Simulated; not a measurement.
# K2Al2Si2O8, r2SCAN: a self-consistent calculation at fixed positions

Program: an electronic-structure code (development build), plane waves with its own PAW datasets. The cell is a slab in vacuum. It was generated, and needn't be a real material.

## Input

Lengths are in Å, energies in eV and positions fractional. Keys for the starting density, mixing and convergence are left out.

```yaml
crystal:
  lattice:
    - [5.225553, 0.0, 0.0]
    - [0.270881, 8.500396, 0.0]
    - [0.0, 0.0, 20.61620122]
  atoms:
    - { symbol: K, position: [0.770751, 0.251921, 0.50308326] }
    - { symbol: K, position: [0.748918, 0.739708, 0.50504393] }
    - { symbol: Al, position: [0.264999, 0.049482, 0.57574548] }
    - { symbol: Al, position: [0.242512, 0.567316, 0.43474094] }
    - { symbol: Si, position: [0.268543, 0.424606, 0.57199523] }
    - { symbol: Si, position: [0.24018, 0.939804, 0.431717] }
    - { symbol: O, position: [0.264367, 0.237058, 0.5725734] }
    - { symbol: O, position: [0.264214, 0.745481, 0.43182582] }
    - { symbol: O, position: [0.963741, 0.999687, 0.41463863] }
    - { symbol: O, position: [0.571217, 0.491512, 0.4122971] }
    - { symbol: O, position: [0.345568, 0.992404, 0.50168437] }
    - { symbol: O, position: [0.55939, 0.486711, 0.58622207] }
    - { symbol: O, position: [0.952621, 0.991663, 0.5877029] }
    - { symbol: O, position: [0.145079, 0.493873, 0.50369486] }
kpoints:
  mp_grid: { grid: [4, 2, 1], shift: [0.5, 0.0, 0.0] }
magnetization:
  spin_polarized: false
scf:
  occupations: { method: fermi_dirac }
  lower_state_search: "off"
hamiltonian:
  pseudopotentials: { kind: paw }
  xc: r2scan
efield:
  axis: 3
  dipole_correction: true
basis:
  ecutwfc: 500
```

## Result

- Free energy: -9995.7686 eV per cell, -713.9835 eV per atom (its zero depends on the PAW datasets)
- Energy extrapolated to zero smearing: -9995.7194 eV per cell
- Valence electrons: 80
- k-points at the start of the run: 4
- Spin: not polarised

Electrons near each atom are the smooth valence density's integral over a sphere (radii in Å: K 1.40, Al 1.40, Si 1.40, O 0.95). The spheres may overlap, only waves up to 11 Å⁻¹ are summed, and the values aren't ionic charges.

| Atom | Electrons |
|---|---|
| K 1 | 7.83 |
| K 2 | 7.82 |
| Al 3 | 4.65 |
| Al 4 | 4.74 |
| Si 5 | 5.90 |
| Si 6 | 6.24 |
| O 7 | 6.00 |
| O 8 | 6.00 |
| O 9 | 5.74 |
| O 10 | 5.53 |
| O 11 | 5.95 |
| O 12 | 5.67 |
| O 13 | 5.61 |
| O 14 | 5.94 |

Long-wave Fourier components of the smooth valence density, as the integral over the cell of the density times exp(-iG·r), in electrons:

| h k l | d, Å | Re | Im |
|---|---|---|---|
| 0 0 1 | 20.616 | -73.0 | 1.06 |
| 0 0 2 | 10.308 | 54.5 | -1.80 |
| 0 1 0 | 8.500 | -0.11 | -0.51 |
| 0 1 1 | 7.859 | 6.63 | 0.09 |
| 0 1 -1 | 7.859 | -6.31 | 0.56 |
| 0 0 3 | 6.872 | -30.6 | 2.07 |
| 0 1 2 | 6.558 | -11.6 | 0.67 |
| 0 1 -2 | 6.558 | 11.0 | -0.40 |
| 0 1 3 | 5.344 | 13.9 | -1.54 |
| 0 1 -3 | 5.344 | -13.0 | 0.20 |
| 1 0 0 | 5.223 | 0.56 | -5.69 |
| 0 0 4 | 5.154 | 8.80 | -1.95 |
| 1 0 1 | 5.063 | -0.54 | 4.99 |
| 1 0 -1 | 5.063 | -0.65 | 5.05 |

This state isn't known to be the ground state.
